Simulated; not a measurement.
# Ge6Ta3, r2SCAN: a self-consistent calculation at fixed positions

Program: an electronic-structure code (development build), plane waves with its own PAW datasets. The cell is a slab in vacuum. It was generated, and needn't be a real material.

## Input

Lengths are in Å, energies in eV and positions fractional. Keys for the starting density, mixing and convergence are left out.

```yaml
crystal:
  lattice:
    - [8.790357, 0.0, 0.0]
    - [0.058116, -6.959666, 0.0]
    - [0.0, 0.0, 18.34408803]
  atoms:
    - { symbol: Ge, position: [0.550095, 0.504127, 0.53663546] }
    - { symbol: Ge, position: [0.954922, 0.834675, 0.46860813] }
    - { symbol: Ge, position: [0.795183, 0.162678, 0.46691304] }
    - { symbol: Ge, position: [0.203076, 0.506294, 0.534261] }
    - { symbol: Ge, position: [0.298742, 0.839476, 0.46638538] }
    - { symbol: Ge, position: [0.459605, 0.167483, 0.46937489] }
    - { symbol: Ta, position: [0.878143, 0.505207, 0.53086503] }
    - { symbol: Ta, position: [0.627595, 0.84456, 0.46850837] }
    - { symbol: Ta, position: [0.131672, 0.163104, 0.46336455] }
kpoints:
  mp_grid: { grid: [2, 3, 1], shift: [0.5, 0.5, 0.0] }
magnetization:
  spin_polarized: false
scf:
  occupations: { method: fermi_dirac }
  lower_state_search: "off"
hamiltonian:
  pseudopotentials: { kind: paw }
  xc: r2scan
efield:
  axis: 3
  dipole_correction: true
basis:
  ecutwfc: 500
```

## Result

- Free energy: -55636.4752 eV per cell, -6181.8306 eV per atom (its zero depends on the PAW datasets)
- Energy extrapolated to zero smearing: -55636.2901 eV per cell
- Valence electrons: 123
- k-points at the start of the run: 3
- Spin: not polarised

Electrons near each atom are the smooth valence density's integral over a sphere (radii in Å: Ge 1.40, Ta 1.40). The spheres may overlap, only waves up to 11 Å⁻¹ are summed, and the values aren't ionic charges.

| Atom | Electrons |
|---|---|
| Ge 1 | 12.67 |
| Ge 2 | 12.88 |
| Ge 3 | 12.85 |
| Ge 4 | 12.67 |
| Ge 5 | 12.77 |
| Ge 6 | 12.77 |
| Ta 7 | 10.79 |
| Ta 8 | 10.86 |
| Ta 9 | 10.80 |

Long-wave Fourier components of the smooth valence density, as its integral over the cell times exp(-iG·r), in electrons:

| h k l | d, Å | Re | Im |
|---|---|---|---|
| 0 0 1 | 18.344 | -118 | -7.90 |
| 0 0 2 | 9.172 | 106 | 14.8 |
| 1 0 0 | 8.790 | -0.93 | -0.20 |
| 1 0 1 | 7.927 | 0.97 | -0.51 |
| 1 0 -1 | 7.927 | 0.88 | 0.82 |
| 0 1 0 | 6.960 | 1.64 | 0.76 |
| 0 1 1 | 6.507 | -2.17 | -16.1 |
| 0 1 -1 | 6.507 | -1.10 | 14.6 |
| 1 0 2 | 6.346 | -1.07 | 1.21 |
| 1 0 -2 | 6.346 | -0.74 | -1.27 |
| 0 0 3 | 6.115 | -87.4 | -20.0 |
| 0 1 2 | 5.544 | 2.61 | 29.7 |
| 0 1 -2 | 5.544 | 0.64 | -28.0 |
| 1 1 0 | 5.479 | 2.32 | 4.01 |

This state isn't known to be the ground state.
